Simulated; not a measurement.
# O2Pa2Br6, revPBE: a self-consistent calculation at fixed positions

Program: an electronic-structure code (development build), plane waves with its own PAW datasets. The cell is strained, with displaced atoms. It was generated, and needn't be a real material.

## Input

Lengths are in Å, energies in eV and positions fractional. Keys for the starting density, mixing and convergence are left out.

```yaml
crystal:
  lattice:
    - [-0.087884, 3.798631, 0.016845]
    - [8.571838, -2.091283, -0.300359]
    - [4.07454, -0.122276, -8.428551]
  atoms:
    - { symbol: O, position: [0.724608, 0.483149, 0.581522] }
    - { symbol: O, position: [0.29543, 0.548656, 0.430188] }
    - { symbol: Pa, position: [0.198416, 0.402328, 0.695472] }
    - { symbol: Pa, position: [0.83126, 0.612933, 0.318143] }
    - { symbol: Br, position: [0.355771, 0.664786, 0.752495] }
    - { symbol: Br, position: [0.647596, 0.344678, 0.239962] }
    - { symbol: Br, position: [0.623234, 0.211106, 0.956337] }
    - { symbol: Br, position: [0.424938, 0.786067, 0.066354] }
    - { symbol: Br, position: [0.136651, 0.139106, 0.611771] }
    - { symbol: Br, position: [0.923881, 0.89795, 0.328831] }
kpoints:
  mp_grid: { grid: [5, 3, 2], shift: [0.0, 0.5, 0.0] }
magnetization:
  spin_polarized: false
scf:
  occupations: { method: gaussian, width: 0.2478 }
  lower_state_search: "off"
hamiltonian:
  pseudopotentials: { kind: paw }
  xc: revpbe
basis:
  ecutwfc: 420
```

## Result

- Free energy: -45199.2342 eV per cell, -4519.9234 eV per atom (its zero depends on the PAW datasets)
- Energy extrapolated to zero smearing: -45199.2342 eV per cell
- Valence electrons: 80
- k-points at the start of the run: 16
- Spin: not polarised

Electrons near each atom are the smooth valence density's integral over a sphere (radii in Å: O 0.95, Pa 1.40, Br 1.40). The spheres may overlap, only waves up to 11 Å⁻¹ are summed, and the values aren't ionic charges.

| Atom | Electrons |
|---|---|
| O 1 | 5.89 |
| O 2 | 5.89 |
| Pa 3 | 9.99 |
| Pa 4 | 10.05 |
| Br 5 | 6.19 |
| Br 6 | 6.11 |
| Br 7 | 6.12 |
| Br 8 | 6.16 |
| Br 9 | 6.10 |
| Br 10 | 6.23 |

Long-wave Fourier components of the smooth valence density, as its integral over the cell times exp(-iG·r), in electrons:

| h k l | d, Å | Re | Im |
|---|---|---|---|
| 0 0 1 | 8.284 | -14.1 | -1.58 |
| 0 1 1 | 7.615 | 26.4 | -3.40 |
| 0 1 0 | 7.547 | -22.9 | 1.08 |
| 0 1 2 | 4.659 | -1.03 | -1.91 |
| 0 1 -1 | 4.612 | 1.49 | 1.79 |
| 0 2 1 | 4.263 | -15.9 | 4.35 |
| 0 0 2 | 4.142 | -8.25 | -1.64 |
| 0 2 2 | 3.808 | 7.64 | -4.35 |
| 0 2 0 | 3.773 | 2.08 | -2.16 |
| 1 -1 0 | 3.714 | 2.53 | 0.17 |
| 1 0 0 | 3.649 | -2.03 | -0.47 |
| 1 -1 -1 | 3.553 | 1.10 | 1.28 |
| 1 0 1 | 3.478 | 4.42 | 0.76 |
| 1 -1 1 | 3.246 | -20.3 | 0.86 |

This state isn't known to be the ground state.
